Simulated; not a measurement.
# Cl2F2Mn2, a composed functional: a self-consistent calculation at fixed positions

Program: an electronic-structure code (development build), plane waves with its own PAW datasets. The cell is a known structure type with other elements put in, at an estimated volume. It was generated, and needn't be a real material.

## Input

Lengths are in Å, energies in eV and positions fractional. Keys for the starting density, mixing and convergence are left out.

```yaml
crystal:
  lattice:
    - [3.91323095, 0.0, 0.0]
    - [0.0, 3.91323095, 0.0]
    - [0.0, 0.0, 6.42309412]
  atoms:
    - { symbol: Cl, position: [0.25, 0.25, 0.6491] }
    - { symbol: Cl, position: [0.75, 0.75, 0.3509] }
    - { symbol: F, position: [0.75, 0.25, 0.0] }
    - { symbol: F, position: [0.25, 0.75, 0.0] }
    - { symbol: Mn, position: [0.25, 0.25, 0.20445] }
    - { symbol: Mn, position: [0.75, 0.75, 0.79555] }
kpoints:
  mp_grid: { grid: [3, 3, 2], shift: [0, 0, 0] }
magnetization:
  spin_polarized: false
scf:
  occupations: { method: fermi_dirac }
hamiltonian:
  pseudopotentials: { kind: paw }
  xc: { exchange: pbe, correlation: pbe, exx: { coeff: 0.215 } }
basis:
  ecutwfc: 420
```

## Result

The hybrid ran on the mesh above. Its free energy and density were then corrected to a 5×5×3 mesh, by adding the change that a PBE run showed between the two meshes.

- Free energy: -11566.5003 eV per cell, -1927.7501 eV per atom (its zero depends on the PAW datasets)
- Valence electrons: 58
- k-points at the start of the run: 6
- Spin: not polarised

Electrons near each atom are the smooth valence density's integral over a sphere (radii in Å: Cl 1.28, F 0.96, Mn 1.40). The spheres may overlap, only waves up to 11 Å⁻¹ are summed, and the values aren't ionic charges.

| Atom | Electrons |
|---|---|
| Cl 1 | 6.21 |
| Cl 2 | 6.21 |
| F 3 | 6.67 |
| F 4 | 6.67 |
| Mn 5 | 13.53 |
| Mn 6 | 13.53 |

Long-wave Fourier components of the smooth valence density, as its integral over the cell times exp(-iG·r), in electrons:

| h k l | d, Å | Re | Im |
|---|---|---|---|
| 0 0 1 | 6.423 | 13.7 | 0.00 |
| 0 1 1 | 3.342 | -14.2 | 0.00 |
| 0 1 -1 | 3.342 | 14.2 | 0.00 |
| 1 0 1 | 3.342 | -14.2 | 0.00 |
| 1 0 -1 | 3.342 | 14.2 | 0.00 |
| 0 0 2 | 3.212 | -8.98 | 0.00 |
| 1 1 0 | 2.767 | -15.2 | 0.00 |
| 1 -1 0 | 2.767 | 15.2 | 0.00 |
| 1 1 1 | 2.541 | 7.82 | 0.00 |
| 1 1 -1 | 2.541 | 7.82 | 0.00 |
| 1 -1 1 | 2.541 | -7.82 | 0.00 |
| 1 -1 -1 | 2.541 | -7.82 | 0.00 |
| 0 1 2 | 2.482 | -14.7 | 0.00 |
| 0 1 -2 | 2.482 | 14.7 | 0.00 |

This state isn't known to be the ground state.
